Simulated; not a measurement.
# Pt4Sr2Cd8, PBE: a self-consistent calculation at fixed positions

Program: an electronic-structure code (development build), plane waves with its own PAW datasets. The cell is a slab in vacuum. It was generated, and needn't be a real material.

## Input

Lengths are in Å, energies in eV and positions fractional. Keys for the starting density, mixing and convergence are left out.

```yaml
crystal:
  lattice:
    - [8.225491, 0.0, 0.0]
    - [-0.233327, 4.634112, 0.0]
    - [0.0, 0.0, 17.977518]
  atoms:
    - { symbol: Pt, position: [0.267252, 0.034032, 0.111302] }
    - { symbol: Pt, position: [0.743613, 0.526237, 0.082083] }
    - { symbol: Pt, position: [0.703888, 0.064377, 0.318258] }
    - { symbol: Pt, position: [0.193269, 0.569082, 0.345313] }
    - { symbol: Sr, position: [0.980714, 0.076986, 0.454137] }
    - { symbol: Sr, position: [0.486823, 0.543437, 0.217846] }
    - { symbol: Cd, position: [0.385664, 0.071883, 0.377002] }
    - { symbol: Cd, position: [0.32456, 0.486012, 0.020398] }
    - { symbol: Cd, position: [0.586632, 0.991175, 0.054868] }
    - { symbol: Cd, position: [0.624051, 0.582928, 0.409558] }
    - { symbol: Cd, position: [0.101361, 0.52591, 0.143655] }
    - { symbol: Cd, position: [0.142862, 0.073253, 0.269147] }
    - { symbol: Cd, position: [0.871186, 0.591584, 0.285194] }
    - { symbol: Cd, position: [0.821714, 0.056441, 0.165826] }
kpoints:
  mp_grid: { grid: [3, 4, 1], shift: [0.0, 0.0, 0.0] }
magnetization:
  spin_polarized: false
scf:
  occupations: { method: fermi_dirac }
  lower_state_search: "off"
hamiltonian:
  pseudopotentials: { kind: paw }
  xc: pbe
basis:
  ecutwfc: 420
```

## Result

- Free energy: -123218.1062 eV per cell, -8801.2933 eV per atom (its zero depends on the PAW datasets)
- Energy extrapolated to zero smearing: -123218.0085 eV per cell
- Valence electrons: 252
- k-points at the start of the run: 7
- Spin: not polarised

Electrons near each atom are the smooth valence density's integral over a sphere (radii in Å: Pt 1.40, Sr 1.40, Cd 1.40). The spheres may overlap, only waves up to 11 Å⁻¹ are summed, and the values aren't ionic charges.

| Atom | Electrons |
|---|---|
| Pt 1 | 16.88 |
| Pt 2 | 16.87 |
| Pt 3 | 16.91 |
| Pt 4 | 16.89 |
| Sr 5 | 7.93 |
| Sr 6 | 8.00 |
| Cd 7 | 18.76 |
| Cd 8 | 18.65 |
| Cd 9 | 18.79 |
| Cd 10 | 18.66 |
| Cd 11 | 18.74 |
| Cd 12 | 18.80 |
| Cd 13 | 18.78 |
| Cd 14 | 18.74 |

Long-wave Fourier components of the smooth valence density, as its integral over the cell times exp(-iG·r), in electrons:

| h k l | d, Å | Re | Im |
|---|---|---|---|
| 0 0 1 | 17.977 | 27.2 | -168 |
| 0 0 2 | 8.989 | -14.3 | -4.16 |
| 1 0 0 | 8.215 | -5.74 | -0.75 |
| 1 0 1 | 7.472 | -2.93 | -18.9 |
| 1 0 -1 | 7.472 | -8.60 | 6.16 |
| 1 0 2 | 6.064 | -37.2 | -19.2 |
| 1 0 -2 | 6.064 | -43.9 | 10.1 |
| 0 0 3 | 5.992 | 37.1 | -58.2 |
| 1 0 3 | 4.841 | -31.7 | 27.2 |
| 1 0 -3 | 4.841 | -32.2 | -49.4 |
| 0 1 0 | 4.634 | 0.07 | -2.46 |
| 0 0 4 | 4.494 | -33.5 | -39.9 |
| 0 1 1 | 4.487 | -8.73 | -9.28 |
| 0 1 -1 | 4.487 | -4.89 | 3.75 |

This state isn't known to be the ground state.
